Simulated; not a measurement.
# I6PdRb2, PBE: a self-consistent calculation at fixed positions

Program: an electronic-structure code (development build), plane waves with its own PAW datasets. The cell is strained, with displaced atoms. It was generated, and needn't be a real material.

## Input

Lengths are in Å, energies in eV and positions fractional. Keys for the starting density, mixing and convergence are left out.

```yaml
crystal:
  lattice:
    - [0.024392, 5.532115, 5.456552]
    - [5.669905, -0.141479, 5.622424]
    - [5.639204, 5.667286, -0.110778]
  atoms:
    - { symbol: I, position: [0.766765, 0.232999, 0.228337] }
    - { symbol: I, position: [0.222751, 0.762404, 0.248274] }
    - { symbol: I, position: [0.244972, 0.739429, 0.764851] }
    - { symbol: I, position: [0.77387, 0.233957, 0.761356] }
    - { symbol: I, position: [0.228429, 0.247874, 0.770135] }
    - { symbol: I, position: [0.750267, 0.77919, 0.234023] }
    - { symbol: Pd, position: [0.000222, 0.991347, 0.998005] }
    - { symbol: Rb, position: [0.252008, 0.239806, 0.243891] }
    - { symbol: Rb, position: [0.751251, 0.734416, 0.766497] }
kpoints:
  mp_grid: { grid: [3, 3, 3], shift: [0.0, 0.0, 0.5] }
magnetization:
  spin_polarized: false
scf:
  occupations: { method: fermi_dirac }
  lower_state_search: "off"
hamiltonian:
  pseudopotentials: { kind: paw }
  xc: pbe
basis:
  ecutwfc: 420
```

## Result

- Free energy: -58591.6204 eV per cell, -6510.1800 eV per atom (its zero depends on the PAW datasets)
- Energy extrapolated to zero smearing: -58591.5833 eV per cell
- Valence electrons: 138
- k-points at the start of the run: 14
- Spin: not polarised

Electrons near each atom are the smooth valence density's integral over a sphere (radii in Å: I 1.40, Pd 1.40, Rb 1.40). The spheres may overlap, only waves up to 11 Å⁻¹ are summed, and the values aren't ionic charges.

| Atom | Electrons |
|---|---|
| I 1 | 15.07 |
| I 2 | 15.08 |
| I 3 | 15.08 |
| I 4 | 15.09 |
| I 5 | 15.08 |
| I 6 | 15.10 |
| Pd 7 | 17.35 |
| Rb 8 | 7.43 |
| Rb 9 | 7.44 |

Long-wave Fourier components of the smooth valence density, as its integral over the cell times exp(-iG·r), in electrons:

| h k l | d, Å | Re | Im |
|---|---|---|---|
| 0 1 0 | 6.637 | 22.2 | 0.70 |
| 0 0 1 | 6.589 | 25.4 | 0.17 |
| 1 1 1 | 6.418 | 22.3 | 1.08 |
| 1 0 0 | 6.381 | 24.9 | 0.07 |
| 1 0 1 | 5.665 | 31.2 | 2.43 |
| 0 1 1 | 5.642 | 30.9 | -6.06 |
| 1 1 0 | 5.590 | 30.8 | 2.43 |
| 0 1 -1 | 4.080 | 0.47 | 4.22 |
| 1 -1 0 | 3.999 | 0.57 | 5.01 |
| 1 1 2 | 3.996 | 0.49 | -1.26 |
| 1 2 1 | 3.990 | 0.52 | 2.02 |
| 1 0 -1 | 3.952 | 0.57 | 0.51 |
| 2 1 1 | 3.885 | 0.86 | 1.08 |
| 1 -1 1 | 3.462 | 9.74 | 0.04 |

This state isn't known to be the ground state.
